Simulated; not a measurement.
# Sn3Rh3Er3, PBE: a self-consistent calculation at fixed positions

Program: an electronic-structure code (development build), plane waves with its own PAW datasets. The cell matches entry 7222607 of the Crystallography Open Database, at 1.035 times its volume per atom.

## Input

Lengths are in Å, energies in eV and positions fractional. Keys for the starting density, mixing and convergence are left out.

```yaml
crystal:
  lattice:
    - [7.620336, 0.0, 0.0]
    - [-3.810168, 6.599405, 0.0]
    - [0.0, 0.0, 3.764747]
  atoms:
    - { symbol: Sn, position: [0.2642, 0.0, 0.5] }
    - { symbol: Sn, position: [0.7358, 0.7358, 0.5] }
    - { symbol: Sn, position: [0.0, 0.2642, 0.5] }
    - { symbol: Rh, position: [0.6667, 0.3333, 0.5] }
    - { symbol: Rh, position: [0.3333, 0.6667, 0.5] }
    - { symbol: Er, position: [0.59722, 0.0, 0.0] }
    - { symbol: Er, position: [0.40278, 0.40278, 0.0] }
    - { symbol: Er, position: [0.0, 0.59722, 0.0] }
    - { symbol: Rh, position: [0.0, 0.0, 0.0] }
kpoints:
  mp_grid: { grid: [3, 3, 5], shift: [0.0, 0.0, 0.0] }
magnetization:
  spin_polarized: false
scf:
  occupations: { method: fermi_dirac }
  lower_state_search: "off"
hamiltonian:
  pseudopotentials: { kind: paw }
  xc: pbe
basis:
  ecutwfc: 420
```

## Result

- Free energy: -73546.5563 eV per cell, -8171.8396 eV per atom (its zero depends on the PAW datasets)
- Energy extrapolated to zero smearing: -73545.7059 eV per cell
- Valence electrons: 159
- k-points at the start of the run: 12
- Spin: not polarised

Electrons near each atom are the smooth valence density's integral over a sphere (radii in Å: Sn 1.40, Rh 1.40, Er 1.40). The spheres may overlap, only waves up to 11 Å⁻¹ are summed, and the values aren't ionic charges.

| Atom | Electrons |
|---|---|
| Sn 1 | 12.37 |
| Sn 2 | 12.38 |
| Sn 3 | 12.37 |
| Rh 4 | 16.26 |
| Rh 5 | 16.26 |
| Er 6 | 20.06 |
| Er 7 | 20.06 |
| Er 8 | 20.06 |
| Rh 9 | 16.37 |

Long-wave Fourier components of the smooth valence density, as its integral over the cell times exp(-iG·r), in electrons:

| h k l | d, Å | Re | Im |
|---|---|---|---|
| 1 0 0 | 6.599 | -2.58 | 0.00 |
| 0 1 0 | 6.599 | -2.58 | 0.00 |
| 1 -1 0 | 6.599 | -2.60 | 0.00 |
| 1 1 0 | 3.810 | 5.25 | 13.5 |
| 2 -1 0 | 3.810 | 5.25 | -13.5 |
| 1 -2 0 | 3.810 | 5.25 | 13.5 |
| 0 0 1 | 3.765 | 7.90 | 0.00 |
| 2 0 0 | 3.300 | 17.4 | 0.00 |
| 0 2 0 | 3.300 | 17.4 | 0.00 |
| 2 -2 0 | 3.300 | 17.4 | 0.00 |
| 0 1 1 | 3.270 | 6.09 | 0.00 |
| 0 1 -1 | 3.270 | 6.09 | 0.00 |
| 1 0 1 | 3.270 | 6.09 | 0.00 |
| 1 0 -1 | 3.270 | 6.09 | 0.00 |

This state isn't known to be the ground state.
